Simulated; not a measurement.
# BSc2Si2, PBEsol: a self-consistent calculation at fixed positions

Program: an electronic-structure code (development build), plane waves with its own PAW datasets. The cell is a known structure type with other elements put in, at an estimated volume, with no exact symmetry. It was generated, and needn't be a real material.

## Input

Lengths are in Å, energies in eV and positions fractional. Keys for the starting density, mixing and convergence are left out.

```yaml
crystal:
  lattice:
    - [-0.01170952, 3.71547042, -0.01738531]
    - [3.7027092, -0.01170952, -0.021384]
    - [1.87981398, 1.87977879, -5.9060069]
  atoms:
    - { symbol: B, position: [0.984635, 0.016092, 0.001733] }
    - { symbol: Sc, position: [0.344726, 0.369283, 0.303775] }
    - { symbol: Sc, position: [0.671152, 0.66521, 0.697884] }
    - { symbol: Si, position: [0.164024, 0.152938, 0.707897] }
    - { symbol: Si, position: [0.866032, 0.854745, 0.260942] }
kpoints:
  mp_grid: { grid: [5, 5, 3], shift: [0.0, 0.5, 0.0] }
magnetization:
  spin_polarized: false
scf:
  occupations: { method: fermi_dirac }
  lower_state_search: "off"
hamiltonian:
  pseudopotentials: { kind: paw }
  xc: pbesol
basis:
  ecutwfc: 420
```

## Result

- Free energy: -5616.1600 eV per cell, -1123.2320 eV per atom (its zero depends on the PAW datasets)
- Energy extrapolated to zero smearing: -5616.1271 eV per cell
- Valence electrons: 33
- k-points at the start of the run: 38
- Spin: not polarised

Electrons near each atom are the smooth valence density's integral over a sphere (radii in Å: B 1.15, Sc 1.40, Si 1.40). The spheres may overlap, only waves up to 11 Å⁻¹ are summed, and the values aren't ionic charges.

| Atom | Electrons |
|---|---|
| B 1 | 3.41 |
| Sc 2 | 9.81 |
| Sc 3 | 9.72 |
| Si 4 | 4.10 |
| Si 5 | 4.33 |

Long-wave Fourier components of the smooth valence density, as its integral over the cell times exp(-iG·r), in electrons:

| h k l | d, Å | Re | Im |
|---|---|---|---|
| 0 0 1 | 5.886 | -4.63 | -0.10 |
| 1 0 1 | 3.553 | -4.93 | 0.68 |
| 0 1 1 | 3.544 | -3.78 | 0.90 |
| 1 0 0 | 3.533 | -3.54 | 0.35 |
| 0 1 0 | 3.520 | -4.66 | 0.70 |
| 0 0 2 | 2.943 | -10.3 | -0.42 |
| 1 0 2 | 2.711 | 10.8 | -0.76 |
| 0 1 2 | 2.709 | 11.1 | -1.77 |
| 1 0 -1 | 2.685 | 11.1 | -0.06 |
| 0 1 -1 | 2.678 | 10.7 | -1.02 |
| 1 -1 0 | 2.631 | 13.7 | 0.76 |
| 1 1 1 | 2.614 | 13.4 | -1.83 |
| 1 -1 -1 | 2.403 | -3.45 | -0.02 |
| 1 1 2 | 2.402 | -1.89 | 0.40 |

This state isn't known to be the ground state.
